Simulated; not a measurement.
# Ga4Re8, r2SCAN: a self-consistent calculation at fixed positions

Program: an electronic-structure code (development build), plane waves with its own PAW datasets. The cell is a known structure type with other elements put in, then strained and with its atoms displaced. It was generated, and needn't be a real material.

## Input

Lengths are in Å, energies in eV and positions fractional. Keys for the starting density, mixing and convergence are left out.

```yaml
crystal:
  lattice:
    - [9.949611, -0.097477, 0.032128]
    - [-0.053787, 5.4007, -0.000406]
    - [0.009405, -0.000215, 2.975872]
  atoms:
    - { symbol: Ga, position: [0.124233, 0.413032, 0.236387] }
    - { symbol: Ga, position: [0.889578, 0.61618, 0.794582] }
    - { symbol: Ga, position: [0.601673, 0.097354, 0.81619] }
    - { symbol: Ga, position: [0.406488, 0.902805, 0.2121] }
    - { symbol: Re, position: [0.045838, 0.841251, 0.219868] }
    - { symbol: Re, position: [0.964315, 0.222639, 0.837803] }
    - { symbol: Re, position: [0.575718, 0.665204, 0.702477] }
    - { symbol: Re, position: [0.431101, 0.399337, 0.23187] }
    - { symbol: Re, position: [0.718356, 0.33212, 0.209084] }
    - { symbol: Re, position: [0.293269, 0.628396, 0.729624] }
    - { symbol: Re, position: [0.197543, 0.158383, 0.727942] }
    - { symbol: Re, position: [0.787506, 0.830444, 0.308319] }
kpoints:
  mp_grid: { grid: [2, 4, 6], shift: [0.0, 0.5, 0.0] }
magnetization:
  spin_polarized: false
scf:
  occupations: { method: fermi_dirac }
  lower_state_search: "off"
hamiltonian:
  pseudopotentials: { kind: paw }
  xc: r2scan
basis:
  ecutwfc: 500
```

## Result

- Free energy: -102193.5279 eV per cell, -8516.1273 eV per atom (its zero depends on the PAW datasets)
- Energy extrapolated to zero smearing: -102193.4058 eV per cell
- Valence electrons: 172
- k-points at the start of the run: 24
- Spin: not polarised

Electrons near each atom are the smooth valence density's integral over a sphere (radii in Å: Ga 1.40, Re 1.40). The spheres may overlap, only waves up to 11 Å⁻¹ are summed, and the values aren't ionic charges.

| Atom | Electrons |
|---|---|
| Ga 1 | 14.11 |
| Ga 2 | 14.00 |
| Ga 3 | 13.44 |
| Ga 4 | 12.95 |
| Re 5 | 14.11 |
| Re 6 | 14.33 |
| Re 7 | 14.30 |
| Re 8 | 14.36 |
| Re 9 | 14.24 |
| Re 10 | 14.48 |
| Re 11 | 14.45 |
| Re 12 | 14.36 |

Long-wave Fourier components of the smooth valence density, as its integral over the cell times exp(-iG·r), in electrons:

| h k l | d, Å | Re | Im |
|---|---|---|---|
| 1 0 0 | 9.948 | 1.28 | 0.02 |
| 0 1 0 | 5.400 | -8.89 | 1.85 |
| 2 0 0 | 4.974 | 3.77 | -2.92 |
| 1 -1 0 | 4.786 | 5.47 | 7.40 |
| 1 1 0 | 4.707 | -4.13 | -0.87 |
| 2 -1 0 | 3.695 | 22.7 | -7.87 |
| 2 1 0 | 3.623 | -14.8 | -4.28 |
| 3 0 0 | 3.316 | 1.22 | -3.12 |
| 0 0 1 | 2.976 | 10.5 | -1.50 |
| 1 0 1 | 2.856 | 1.15 | 2.98 |
| 3 -1 0 | 2.851 | 7.06 | -1.33 |
| 1 0 -1 | 2.846 | 5.63 | 1.63 |
| 3 1 0 | 2.801 | 5.56 | -2.50 |
| 0 2 0 | 2.700 | -11.4 | 2.42 |

This state isn't known to be the ground state.
